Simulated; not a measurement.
# Sc2Si2Sm2, PBE: a self-consistent calculation at fixed positions

Program: an electronic-structure code (development build), plane waves with its own PAW datasets. The cell is strained, with displaced atoms. It was generated, and needn't be a real material.

## Input

Lengths are in Å, energies in eV and positions fractional. Keys for the starting density, mixing and convergence are left out.

```yaml
crystal:
  lattice:
    - [-0.040902, 4.261617, -0.061059]
    - [4.210353, -0.040902, 0.040715]
    - [2.01028, 2.222001, -7.84207]
  atoms:
    - { symbol: Sc, position: [0.508222, 0.998127, 0.002133] }
    - { symbol: Sc, position: [0.976591, 0.505037, 0.007909] }
    - { symbol: Si, position: [0.129068, 0.11688, 0.761075] }
    - { symbol: Si, position: [0.884184, 0.895292, 0.240154] }
    - { symbol: Sm, position: [0.328644, 0.336582, 0.347056], spin: 5.0 }
    - { symbol: Sm, position: [0.670476, 0.676345, 0.654418], spin: 5.0 }
kpoints:
  mp_grid: { grid: [5, 5, 3], shift: [0.5, 0.5, 0.5] }
magnetization:
  spin_polarized: true
  magnetic_field: -4.46
scf:
  occupations: { method: cold, width: 0.031 }
hamiltonian:
  pseudopotentials: { kind: paw }
  xc: pbe
basis:
  ecutwfc: 420
```

## Result

- Free energy: -22035.3918 eV per cell, -3672.5653 eV per atom (its zero depends on the PAW datasets)
- Energy extrapolated to zero smearing: -22035.3923 eV per cell
- Valence electrons: 62
- k-points at the start of the run: 38
- Spin: collinear
- Total spin moment of the cell: about -12.2 μB

Electrons near each atom are the smooth valence density's integral over a sphere (radii in Å: Sc 1.40, Si 1.40, Sm 1.40). The spheres may overlap, only waves up to 11 Å⁻¹ are summed, and the values aren't ionic charges. The spin moments are the program's own, from other spheres that don't overlap.

| Atom | Electrons | Spin moment, μB |
|---|---|---|
| Sc 1 | 9.64 | -0.12 |
| Sc 2 | 9.65 | -0.11 |
| Si 3 | 3.35 | 0.07 |
| Si 4 | 3.38 | 0.07 |
| Sm 5 | 13.75 | -5.62 |
| Sm 6 | 13.74 | -5.60 |

Long-wave Fourier components of the smooth valence density, as its integral over the cell times exp(-iG·r), in electrons:

| h k l | d, Å | Re | Im |
|---|---|---|---|
| 0 0 1 | 7.829 | 4.08 | -0.56 |
| 1 0 1 | 4.140 | -6.95 | 1.16 |
| 0 1 0 | 4.084 | -7.46 | 0.65 |
| 1 0 0 | 4.081 | -7.65 | 1.40 |
| 0 1 1 | 4.046 | -6.97 | 0.95 |
| 0 0 2 | 3.914 | 3.58 | -0.88 |
| 1 0 2 | 3.347 | 17.1 | 0.83 |
| 0 1 -1 | 3.307 | 17.2 | -0.58 |
| 1 0 -1 | 3.255 | 16.7 | 1.78 |
| 0 1 2 | 3.247 | 16.7 | -0.05 |
| 1 -1 0 | 3.023 | 7.34 | 0.03 |
| 1 1 1 | 2.966 | 6.97 | -0.98 |
| 1 -1 1 | 2.852 | -21.0 | -0.67 |
| 1 -1 -1 | 2.789 | -21.0 | -1.47 |

This state isn't known to be the ground state. An open f shell has many self-consistent states, and a run often ends in a higher one.
